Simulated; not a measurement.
# TeO4H8, PBE: a self-consistent calculation at fixed positions

Program: an electronic-structure code (development build), plane waves with its own PAW datasets. The system is an isolated atom, molecule or cluster in a periodic box.

## Input

Lengths are in Å, energies in eV and positions fractional. Keys for the starting density, mixing and convergence are left out.

```yaml
crystal:
  lattice:
    - [16.721368, 0.0, 0.0]
    - [0.0, 16.721368, 0.0]
    - [0.0, 0.0, 16.721368]
  atoms:
    - { symbol: Te, position: [0.5, 0.5, 0.5] }
    - { symbol: O, position: [0.624253606, 0.5, 0.5] }
    - { symbol: H, position: [0.65905937, 0.5, 0.546407685] }
    - { symbol: H, position: [0.65905937, 0.5, 0.453592315] }
    - { symbol: O, position: [0.5, 0.624253606, 0.5] }
    - { symbol: H, position: [0.5, 0.65905937, 0.546407685] }
    - { symbol: H, position: [0.5, 0.65905937, 0.453592315] }
    - { symbol: O, position: [0.375746394, 0.5, 0.5] }
    - { symbol: H, position: [0.34094063, 0.5, 0.546407685] }
    - { symbol: H, position: [0.34094063, 0.5, 0.453592315] }
    - { symbol: O, position: [0.5, 0.375746394, 0.5] }
    - { symbol: H, position: [0.5, 0.34094063, 0.546407685] }
    - { symbol: H, position: [0.5, 0.34094063, 0.453592315] }
kpoints:
  mp_grid: { grid: [1, 1, 1], shift: [0.0, 0.0, 0.0] }
magnetization:
  spin_polarized: false
scf:
  occupations: { method: gaussian, width: 0.0115 }
  lower_state_search: "off"
hamiltonian:
  pseudopotentials: { kind: paw }
  xc: pbe
basis:
  ecutwfc: 420
```

## Result

- Free energy: -9369.1835 eV per cell, -720.7064 eV per atom (its zero depends on the PAW datasets)
- Energy extrapolated to zero smearing: -9369.1771 eV per cell
- Valence electrons: 48
- k-points at the start of the run: 1
- Spin: not polarised

Electrons near each atom are the smooth valence density's integral over a sphere (radii in Å: Te 1.40, O 0.95, H 0.66). The spheres may overlap, only waves up to 11 Å⁻¹ are summed, and the values aren't ionic charges.

| Atom | Electrons |
|---|---|
| Te 1 | 14.38 |
| O 2 | 6.04 |
| H 3 | 1.03 |
| H 4 | 1.03 |
| O 5 | 6.04 |
| H 6 | 1.03 |
| H 7 | 1.03 |
| O 8 | 6.04 |
| H 9 | 1.03 |
| H 10 | 1.03 |
| O 11 | 6.04 |
| H 12 | 1.03 |
| H 13 | 1.03 |

Long-wave Fourier components of the smooth valence density, as its integral over the cell times exp(-iG·r), in electrons:

| h k l | d, Å | Re | Im |
|---|---|---|---|
| 0 0 1 | 16.721 | -46.8 | 0.00 |
| 0 1 0 | 16.721 | -42.0 | 0.00 |
| 1 0 0 | 16.721 | -42.0 | 0.00 |
| 0 1 1 | 11.824 | 41.0 | 0.00 |
| 0 1 -1 | 11.824 | 41.0 | 0.00 |
| 1 0 1 | 11.824 | 41.0 | 0.00 |
| 1 0 -1 | 11.824 | 41.0 | 0.00 |
| 1 1 0 | 11.824 | 36.1 | 0.00 |
| 1 -1 0 | 11.824 | 36.1 | 0.00 |
| 1 1 1 | 9.654 | -35.4 | 0.00 |
| 1 1 -1 | 9.654 | -35.4 | 0.00 |
| 1 -1 1 | 9.654 | -35.4 | 0.00 |
| 1 -1 -1 | 9.654 | -35.4 | 0.00 |
| 0 0 2 | 8.361 | 43.7 | 0.00 |

This state isn't known to be the ground state.
